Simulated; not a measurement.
# TlBi, PBE: a self-consistent calculation at fixed positions

Program: an electronic-structure code (development build), plane waves with its own PAW datasets. The system is an isolated atom, molecule or cluster in a periodic box.

## Input

Lengths are in Å, energies in eV and positions fractional. Keys for the starting density, mixing and convergence are left out.

```yaml
crystal:
  lattice:
    - [10.857825, 0.0, 0.0]
    - [0.0, 13.197333, 0.0]
    - [0.0, 0.0, 11.532939]
  atoms:
    - { symbol: Tl, position: [0.586833, 0.786401, 0.723109] }
    - { symbol: Bi, position: [0.357201, 0.922771, 0.580213] }
kpoints:
  mp_grid: { grid: [1, 1, 1], shift: [0.0, 0.0, 0.0] }
magnetization:
  spin_polarized: false
scf:
  occupations: { method: methfessel_paxton, width: 0.0133 }
  lower_state_search: "off"
hamiltonian:
  pseudopotentials: { kind: paw }
  xc: pbe
basis:
  ecutwfc: 420
```

## Result

- Free energy: -23837.0668 eV per cell, -11918.5334 eV per atom (its zero depends on the PAW datasets)
- Energy extrapolated to zero smearing: -23837.0650 eV per cell
- Valence electrons: 28
- k-points at the start of the run: 1
- Spin: not polarised

Electrons near each atom are the smooth valence density's integral over a sphere (radii in Å: Tl 1.40, Bi 1.40). The spheres may overlap, only waves up to 11 Å⁻¹ are summed, and the values aren't ionic charges.

| Atom | Electrons |
|---|---|
| Tl 1 | 11.12 |
| Bi 2 | 12.69 |

Long-wave Fourier components of the smooth valence density, as its integral over the cell times exp(-iG·r), in electrons:

| h k l | d, Å | Re | Im |
|---|---|---|---|
| 0 1 0 | 13.197 | 15.7 | 18.8 |
| 0 0 1 | 11.533 | -14.7 | 18.9 |
| 1 0 0 | 10.858 | -19.2 | -4.90 |
| 0 1 1 | 8.684 | -25.6 | 0.96 |
| 0 1 -1 | 8.684 | 3.22 | -16.1 |
| 1 1 0 | 8.385 | -10.7 | -21.9 |
| 1 -1 0 | 8.385 | -8.94 | 5.56 |
| 1 0 1 | 7.905 | 8.28 | -5.51 |
| 1 0 -1 | 7.905 | 9.87 | 22.1 |
| 1 1 1 | 6.782 | 17.5 | 3.68 |
| 1 1 -1 | 6.782 | -10.6 | 21.5 |
| 1 -1 1 | 6.782 | 2.01 | 0.36 |
| 1 -1 -1 | 6.782 | 17.8 | 5.12 |
| 0 2 0 | 6.599 | -2.64 | 15.5 |

This state isn't known to be the ground state.
